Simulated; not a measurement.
# Na2As6P6, r2SCAN: a self-consistent calculation at fixed positions

Program: an electronic-structure code (development build), plane waves with its own PAW datasets. The cell is a known structure type with other elements put in, at an estimated volume. It was generated, and needn't be a real material.

## Input

Lengths are in Å, energies in eV and positions fractional. Keys for the starting density, mixing and convergence are left out.

```yaml
crystal:
  lattice:
    - [3.77792, 0.0, 0.0]
    - [0.0, 8.755161, 0.0]
    - [0.0, 0.0, 10.760137]
  atoms:
    - { symbol: Na, position: [0.0, 0.37, 0.0012] }
    - { symbol: Na, position: [0.0, 0.63, 0.5012] }
    - { symbol: As, position: [0.5, 0.18517, 0.41319] }
    - { symbol: As, position: [0.5, 0.81483, 0.91319] }
    - { symbol: As, position: [0.0, 0.70575, 0.22415] }
    - { symbol: As, position: [0.0, 0.29425, 0.72415] }
    - { symbol: As, position: [0.0, 0.00306, 0.14629] }
    - { symbol: As, position: [0.0, 0.99694, 0.64629] }
    - { symbol: P, position: [0.0, 0.2346, 0.277] }
    - { symbol: P, position: [0.0, 0.7654, 0.777] }
    - { symbol: P, position: [0.5, 0.0677, 0.0064] }
    - { symbol: P, position: [0.5, 0.9323, 0.5064] }
    - { symbol: P, position: [0.5, 0.6288, 0.0782] }
    - { symbol: P, position: [0.5, 0.3712, 0.5782] }
kpoints:
  mp_grid: { grid: [5, 2, 2], shift: [0.0, 0.0, 0.0] }
magnetization:
  spin_polarized: false
scf:
  occupations: { method: fermi_dirac }
  lower_state_search: "off"
hamiltonian:
  pseudopotentials: { kind: paw }
  xc: r2scan
basis:
  ecutwfc: 500
```

## Result

- Free energy: -36716.9565 eV per cell, -2622.6398 eV per atom (its zero depends on the PAW datasets)
- Energy extrapolated to zero smearing: -36716.8192 eV per cell
- Valence electrons: 138
- k-points at the start of the run: 12
- Spin: not polarised

Electrons near each atom are the smooth valence density's integral over a sphere (radii in Å: Na 1.40, As 1.40, P 1.39). The spheres may overlap, only waves up to 11 Å⁻¹ are summed, and the values aren't ionic charges.

| Atom | Electrons |
|---|---|
| Na 1 | 8.18 |
| Na 2 | 8.18 |
| As 3 | 14.12 |
| As 4 | 14.12 |
| As 5 | 13.83 |
| As 6 | 13.83 |
| As 7 | 13.96 |
| As 8 | 13.96 |
| P 9 | 4.38 |
| P 10 | 4.38 |
| P 11 | 4.38 |
| P 12 | 4.38 |
| P 13 | 4.33 |
| P 14 | 4.33 |

Long-wave Fourier components of the smooth valence density, as its integral over the cell times exp(-iG·r), in electrons:

| h k l | d, Å | Re | Im |
|---|---|---|---|
| 0 1 0 | 8.755 | 22.8 | 0.00 |
| 0 1 1 | 6.791 | 7.05 | 16.5 |
| 0 1 -1 | 6.791 | -7.05 | 16.5 |
| 0 0 2 | 5.380 | 0.51 | -14.7 |
| 0 1 2 | 4.584 | -3.08 | -9.32 |
| 0 1 -2 | 4.584 | -3.08 | 9.32 |
| 0 2 0 | 4.378 | -16.1 | 0.00 |
| 0 2 1 | 4.055 | -25.5 | 17.6 |
| 0 2 -1 | 4.055 | 25.5 | 17.6 |
| 1 0 0 | 3.778 | 32.1 | 0.00 |
| 1 1 0 | 3.469 | -2.98 | 0.00 |
| 1 -1 0 | 3.469 | -2.98 | 0.00 |
| 0 2 2 | 3.396 | 10.9 | -29.5 |
| 0 2 -2 | 3.396 | 10.9 | 29.5 |

This state isn't known to be the ground state.
